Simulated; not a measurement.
# Si, r2SCAN: a self-consistent calculation at fixed positions

Program: an electronic-structure code (development build), plane waves with its own PAW datasets. The system is an isolated atom, molecule or cluster in a periodic box.

## Input

Lengths are in Å, energies in eV and positions fractional. Keys for the starting density, mixing and convergence are left out.

```yaml
crystal:
  lattice:
    - [9.10162, 0.0, 0.0]
    - [0.0, 10.346407, 0.0]
    - [0.0, 0.0, 11.880208]
  atoms:
    - { symbol: Si, position: [0.404556, 0.833923, 0.202349] }
kpoints:
  mp_grid: { grid: [1, 1, 1], shift: [0.0, 0.0, 0.0] }
magnetization:
  spin_polarized: false
scf:
  occupations: { method: fermi_dirac }
  lower_state_search: "off"
hamiltonian:
  pseudopotentials: { kind: paw }
  xc: r2scan
basis:
  ecutwfc: 500
```

## Result

- Free energy: -633.4980 eV per cell, -633.4980 eV per atom (its zero depends on the PAW datasets)
- Energy extrapolated to zero smearing: -633.3070 eV per cell
- Valence electrons: 4
- k-points at the start of the run: 1
- Spin: not polarised

Electrons near each atom are the smooth valence density's integral over a sphere (radii in Å: Si 1.40). The spheres may overlap, only waves up to 11 Å⁻¹ are summed, and the values aren't ionic charges.

| Atom | Electrons |
|---|---|
| Si 1 | 2.53 |

Long-wave Fourier components of the smooth valence density, as its integral over the cell times exp(-iG·r), in electrons:

| h k l | d, Å | Re | Im |
|---|---|---|---|
| 0 0 1 | 11.880 | 1.07 | -3.47 |
| 0 1 0 | 10.346 | 1.77 | 3.05 |
| 1 0 0 | 9.102 | -2.81 | -1.92 |
| 0 1 1 | 7.802 | 3.12 | -0.72 |
| 0 1 -1 | 7.802 | -2.17 | 2.36 |
| 1 0 1 | 7.225 | -2.43 | 1.93 |
| 1 0 -1 | 7.225 | 0.92 | -2.96 |
| 1 1 0 | 6.834 | 0.22 | -3.00 |
| 1 -1 0 | 6.834 | -2.72 | 1.29 |
| 0 0 2 | 5.940 | -2.27 | -1.55 |
| 1 1 1 | 5.924 | -2.56 | -1.00 |
| 1 1 -1 | 5.924 | 2.67 | -0.62 |
| 1 -1 1 | 5.924 | 0.40 | 2.71 |
| 1 -1 -1 | 5.924 | -1.86 | -2.02 |

This state isn't known to be the ground state.
